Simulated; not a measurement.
# Ag4Sm4, BLYP +U: a self-consistent calculation at fixed positions

Program: an electronic-structure code (development build), plane waves with its own PAW datasets. The cell is strained, with displaced atoms. It was generated, and needn't be a real material.

## Input

Lengths are in Å, energies in eV and positions fractional. Keys for the starting density, mixing and convergence are left out.

```yaml
crystal:
  lattice:
    - [3.676294, 3.670842, -3.711521]
    - [-3.671554, 3.6406, 3.68602]
    - [3.685116, -0.01038, 3.709962]
  atoms:
    - { symbol: Ag, position: [0.023545, 0.980563, 0.998886] }
    - { symbol: Ag, position: [0.544928, 0.534368, 0.971089] }
    - { symbol: Ag, position: [0.758584, 0.278978, 0.518465] }
    - { symbol: Ag, position: [0.250578, 0.77482, 0.543881] }
    - { symbol: Sm, position: [0.233218, 0.216179, 0.51236] }
    - { symbol: Sm, position: [0.737766, 0.738085, 0.502422] }
    - { symbol: Sm, position: [0.556286, 0.016373, 0.97196] }
    - { symbol: Sm, position: [0.988843, 0.43194, 0.962555] }
kpoints:
  mp_grid: { grid: [3, 3, 4], shift: [0.0, 0.0, 0.5] }
magnetization:
  spin_polarized: false
scf:
  occupations: { method: gaussian, width: 0.1015 }
hamiltonian:
  pseudopotentials: { kind: paw }
  xc: blyp
  hubbard: { projectors: atomic, sites: [{ species: Sm, l: f, u_eff: 4.59 }] }
basis:
  ecutwfc: 420
```

## Result

- Free energy: -63463.8881 eV per cell, -7932.9860 eV per atom (its zero depends on the PAW datasets)
- Energy extrapolated to zero smearing: -63463.8637 eV per cell
- Valence electrons: 140
- k-points at the start of the run: 18
- Spin: not polarised

Electrons near each atom are the smooth valence density's integral over a sphere (radii in Å: Ag 1.40, Sm 1.40). The spheres may overlap, only waves up to 11 Å⁻¹ are summed, and the values aren't ionic charges.

| Atom | Electrons |
|---|---|
| Ag 1 | 18.18 |
| Ag 2 | 18.17 |
| Ag 3 | 18.25 |
| Ag 4 | 18.15 |
| Sm 5 | 13.86 |
| Sm 6 | 13.87 |
| Sm 7 | 13.89 |
| Sm 8 | 13.91 |

Eigenvalues of the Hubbard occupation matrices (for one spin):

- Sm 5 4f: 0.00 0.00 0.00 0.00 0.96 0.98 0.98
- Sm 6 4f: 0.00 0.00 0.00 0.00 0.95 0.98 0.98
- Sm 7 4f: 0.00 0.00 0.00 0.00 0.96 0.97 0.98
- Sm 8 4f: 0.00 0.00 0.00 0.01 0.96 0.97 0.98

Long-wave Fourier components of the smooth valence density, as its integral over the cell times exp(-iG·r), in electrons:

| h k l | d, Å | Re | Im |
|---|---|---|---|
| 1 0 0 | 6.003 | 2.52 | 7.83 |
| 0 1 0 | 5.970 | 2.79 | -0.84 |
| 0 0 1 | 5.229 | -0.03 | 15.9 |
| 1 -1 0 | 5.213 | 0.81 | -3.83 |
| 1 0 -1 | 3.957 | -1.32 | 7.47 |
| 0 1 1 | 3.935 | -0.50 | -2.86 |
| 0 1 -1 | 3.932 | 1.42 | 2.03 |
| 1 0 1 | 3.929 | 1.53 | 4.23 |
| 1 -1 -1 | 3.704 | 16.0 | 12.3 |
| 1 -1 1 | 3.679 | 15.6 | 0.42 |
| 1 1 0 | 3.656 | 16.6 | -18.1 |
| 2 -1 0 | 3.146 | -3.30 | -3.51 |
| 1 -2 0 | 3.132 | -1.19 | -12.4 |
| 1 1 -1 | 3.002 | -1.39 | -0.58 |

This state isn't known to be the ground state.
